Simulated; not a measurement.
# Ge2Lu2Au2, a composed functional: a self-consistent calculation at fixed positions

Program: an electronic-structure code (development build), plane waves with its own PAW datasets. The cell is strained, with displaced atoms. It was generated, and needn't be a real material.

## Input

Lengths are in Å, energies in eV and positions fractional. Keys for the starting density, mixing and convergence are left out.

```yaml
crystal:
  lattice:
    - [4.386854, -0.000341, -0.002039]
    - [-2.193723, 3.796902, 0.001272]
    - [-0.003314, 0.000474, 7.119424]
  atoms:
    - { symbol: Ge, position: [0.253355, 0.687647, 0.288623] }
    - { symbol: Ge, position: [0.733519, 0.341164, 0.785287] }
    - { symbol: Lu, position: [0.01694, 0.055799, 0.026292] }
    - { symbol: Lu, position: [0.01678, 0.003789, 0.5011] }
    - { symbol: Au, position: [0.346063, 0.710457, 0.733757] }
    - { symbol: Au, position: [0.653001, 0.390538, 0.243758] }
kpoints:
  mp_grid: { grid: [5, 5, 3], shift: [0.0, 0.0, 0.0] }
magnetization:
  spin_polarized: false
scf:
  occupations: { method: fermi_dirac, width: 0.0366 }
  lower_state_search: "off"
hamiltonian:
  pseudopotentials: { kind: paw }
  xc:
    exchange: { pbe: { weight: 1.0, kappa: 0.596, mu: 0.2136 } }
    correlation: lyp
basis:
  ecutwfc: 420
```

## Result

- Free energy: -64223.8246 eV per cell, -10703.9708 eV per atom (its zero depends on the PAW datasets)
- Energy extrapolated to zero smearing: -64223.8220 eV per cell
- Valence electrons: 116
- k-points at the start of the run: 38
- Spin: not polarised

Electrons near each atom are the smooth valence density's integral over a sphere (radii in Å: Ge 1.40, Lu 1.40, Au 1.40). The spheres may overlap, only waves up to 11 Å⁻¹ are summed, and the values aren't ionic charges.

| Atom | Electrons |
|---|---|
| Ge 1 | 13.43 |
| Ge 2 | 13.32 |
| Lu 3 | 22.92 |
| Lu 4 | 22.99 |
| Au 5 | 18.10 |
| Au 6 | 18.14 |

Long-wave Fourier components of the smooth valence density, as the integral over the cell of the density times exp(-iG·r), in electrons:

| h k l | d, Å | Re | Im |
|---|---|---|---|
| 0 0 1 | 7.119 | -1.67 | -3.61 |
| 1 -1 0 | 3.799 | 9.16 | -2.81 |
| 1 0 0 | 3.798 | 21.2 | -4.22 |
| 0 1 0 | 3.797 | 13.2 | -1.50 |
| 0 0 2 | 3.560 | -8.77 | -0.56 |
| 1 -1 -1 | 3.353 | 12.0 | 10.8 |
| 1 0 -1 | 3.352 | -0.61 | 9.92 |
| 1 -1 1 | 3.350 | -10.7 | -6.91 |
| 0 1 1 | 3.350 | -5.49 | -9.19 |
| 1 0 1 | 3.350 | 0.61 | 2.70 |
| 0 1 -1 | 3.350 | 2.06 | -14.0 |
| 1 -1 -2 | 2.599 | 47.9 | 17.4 |
| 1 0 -2 | 2.598 | 43.9 | 0.69 |
| 0 1 2 | 2.597 | 46.2 | -16.7 |

This state isn't known to be the ground state.
